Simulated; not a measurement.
# NaBiCs2Cl6, HSE06: a self-consistent calculation at fixed positions

Program: an electronic-structure code (development build), plane waves with its own PAW datasets. The cell is strained, with displaced atoms. It was generated, and needn't be a real material.

## Input

Lengths are in Å, energies in eV and positions fractional. Keys for the starting density, mixing and convergence are left out.

```yaml
crystal:
  lattice:
    - [-0.127768, 5.185418, 5.192779]
    - [5.490655, -0.303474, 5.368485]
    - [5.421078, 5.291547, -0.233897]
  atoms:
    - { symbol: Na, position: [0.988277, 0.003533, 0.038244] }
    - { symbol: Bi, position: [0.514053, 0.505118, 0.487569] }
    - { symbol: Cs, position: [0.227246, 0.260687, 0.251711] }
    - { symbol: Cs, position: [0.749524, 0.736252, 0.775059] }
    - { symbol: Cl, position: [0.77042, 0.240207, 0.242763] }
    - { symbol: Cl, position: [0.207823, 0.770534, 0.27848] }
    - { symbol: Cl, position: [0.233424, 0.732295, 0.765448] }
    - { symbol: Cl, position: [0.757454, 0.268446, 0.730822] }
    - { symbol: Cl, position: [0.253384, 0.252213, 0.744758] }
    - { symbol: Cl, position: [0.761089, 0.735566, 0.240935] }
kpoints:
  mp_grid: { grid: [2, 2, 2], shift: [0, 0, 0] }
magnetization:
  spin_polarized: false
scf:
  occupations: { method: fermi_dirac }
hamiltonian:
  pseudopotentials: { kind: paw }
  xc: hse06
basis:
  ecutwfc: 420
```

## Result

The hybrid ran on the mesh above. Its free energy and density were then corrected to a 3×3×3 mesh, by adding the change that a PBE run showed between the two meshes.

- Free energy: -31735.3007 eV per cell, -3173.5301 eV per atom (its zero depends on the PAW datasets)
- Valence electrons: 84
- k-points at the start of the run: 8
- Spin: not polarised

Electrons near each atom are the smooth valence density's integral over a sphere (radii in Å: Na 1.40, Bi 1.40, Cs 1.40, Cl 1.28). The spheres may overlap, only waves up to 11 Å⁻¹ are summed, and the values aren't ionic charges.

| Atom | Electrons |
|---|---|
| Na 1 | 8.39 |
| Bi 2 | 12.50 |
| Cs 3 | 6.68 |
| Cs 4 | 6.68 |
| Cl 5 | 6.25 |
| Cl 6 | 6.24 |
| Cl 7 | 6.21 |
| Cl 8 | 6.23 |
| Cl 9 | 6.22 |
| Cl 10 | 6.26 |

Long-wave Fourier components of the smooth valence density, as the integral over the cell of the density times exp(-iG·r), in electrons:

| h k l | d, Å | Re | Im |
|---|---|---|---|
| 0 1 0 | 6.487 | -6.25 | 0.13 |
| 0 0 1 | 6.379 | -4.32 | -2.90 |
| 1 0 0 | 6.206 | 0.35 | 1.79 |
| 1 1 1 | 6.016 | -6.47 | -1.16 |
| 0 1 1 | 5.517 | 18.3 | -2.09 |
| 1 1 0 | 5.386 | 18.5 | -1.22 |
| 1 0 1 | 5.376 | 18.9 | -2.69 |
| 0 1 -1 | 3.958 | 16.3 | 3.41 |
| 1 -1 0 | 3.923 | 16.7 | -1.32 |
| 1 0 -1 | 3.878 | 15.5 | 4.05 |
| 1 2 1 | 3.829 | 16.2 | -5.69 |
| 1 1 2 | 3.781 | 15.4 | -2.21 |
| 2 1 1 | 3.668 | 15.5 | -1.68 |
| 0 2 1 | 3.358 | -1.30 | -2.57 |

This state isn't known to be the ground state.
